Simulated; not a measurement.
# Lu3Tl9, r2SCAN: a self-consistent calculation at fixed positions

Program: an electronic-structure code (development build), plane waves with its own PAW datasets. The cell is a slab in vacuum. It was generated, and needn't be a real material.

## Input

Lengths are in Å, energies in eV and positions fractional. Keys for the starting density, mixing and convergence are left out.

```yaml
crystal:
  lattice:
    - [4.718164, 0.0, 0.0]
    - [-0.072698, -4.749708, 0.0]
    - [0.0, 0.0, 21.146464]
  atoms:
    - { symbol: Lu, position: [0.012443, 0.010926, 0.052695] }
    - { symbol: Lu, position: [0.979089, 0.036331, 0.268799] }
    - { symbol: Lu, position: [0.95141, 0.071308, 0.490973] }
    - { symbol: Tl, position: [0.989135, 0.523576, 0.162313] }
    - { symbol: Tl, position: [0.954535, 0.560968, 0.379193] }
    - { symbol: Tl, position: [0.927607, 0.60242, 0.597575] }
    - { symbol: Tl, position: [0.486407, 0.514378, 0.050885] }
    - { symbol: Tl, position: [0.465578, 0.550238, 0.271925] }
    - { symbol: Tl, position: [0.438739, 0.579674, 0.493334] }
    - { symbol: Tl, position: [0.487317, 0.035986, 0.164454] }
    - { symbol: Tl, position: [0.457537, 0.057979, 0.379853] }
    - { symbol: Tl, position: [0.452242, 0.111266, 0.599116] }
kpoints:
  mp_grid: { grid: [4, 4, 1], shift: [0.5, 0.0, 0.0] }
magnetization:
  spin_polarized: false
scf:
  occupations: { method: fermi_dirac }
  lower_state_search: "off"
hamiltonian:
  pseudopotentials: { kind: paw }
  xc: r2scan
basis:
  ecutwfc: 500
```

## Result

- Free energy: -147358.3366 eV per cell, -12279.8614 eV per atom (its zero depends on the PAW datasets)
- Energy extrapolated to zero smearing: -147358.2211 eV per cell
- Valence electrons: 192
- k-points at the start of the run: 8
- Spin: not polarised

Electrons near each atom are the smooth valence density's integral over a sphere (radii in Å: Lu 1.40, Tl 1.40). The spheres may overlap, only waves up to 11 Å⁻¹ are summed, and the values aren't ionic charges.

| Atom | Electrons |
|---|---|
| Lu 1 | 22.64 |
| Lu 2 | 22.75 |
| Lu 3 | 22.73 |
| Tl 4 | 11.36 |
| Tl 5 | 11.34 |
| Tl 6 | 11.29 |
| Tl 7 | 11.31 |
| Tl 8 | 11.35 |
| Tl 9 | 11.37 |
| Tl 10 | 11.37 |
| Tl 11 | 11.35 |
| Tl 12 | 11.28 |

Long-wave Fourier components of the smooth valence density, as its integral over the cell times exp(-iG·r), in electrons:

| h k l | d, Å | Re | Im |
|---|---|---|---|
| 0 0 1 | 21.146 | -32.9 | -75.9 |
| 0 0 2 | 10.573 | 27.7 | -29.8 |
| 0 0 3 | 7.049 | -4.06 | 1.04 |
| 0 0 4 | 5.287 | 18.8 | -33.0 |
| 0 1 0 | 4.750 | 31.6 | -7.54 |
| 1 0 0 | 4.718 | 32.1 | 2.21 |
| 0 1 1 | 4.634 | -3.41 | -11.6 |
| 0 1 -1 | 4.634 | 1.35 | 19.2 |
| 1 0 1 | 4.604 | -1.85 | -22.0 |
| 1 0 -1 | 4.604 | -0.42 | 9.51 |
| 0 1 2 | 4.333 | 6.59 | -5.42 |
| 0 1 -2 | 4.333 | 7.92 | 0.14 |
| 1 0 2 | 4.308 | 7.20 | -2.31 |
| 1 0 -2 | 4.308 | 9.05 | 3.41 |

This state isn't known to be the ground state.
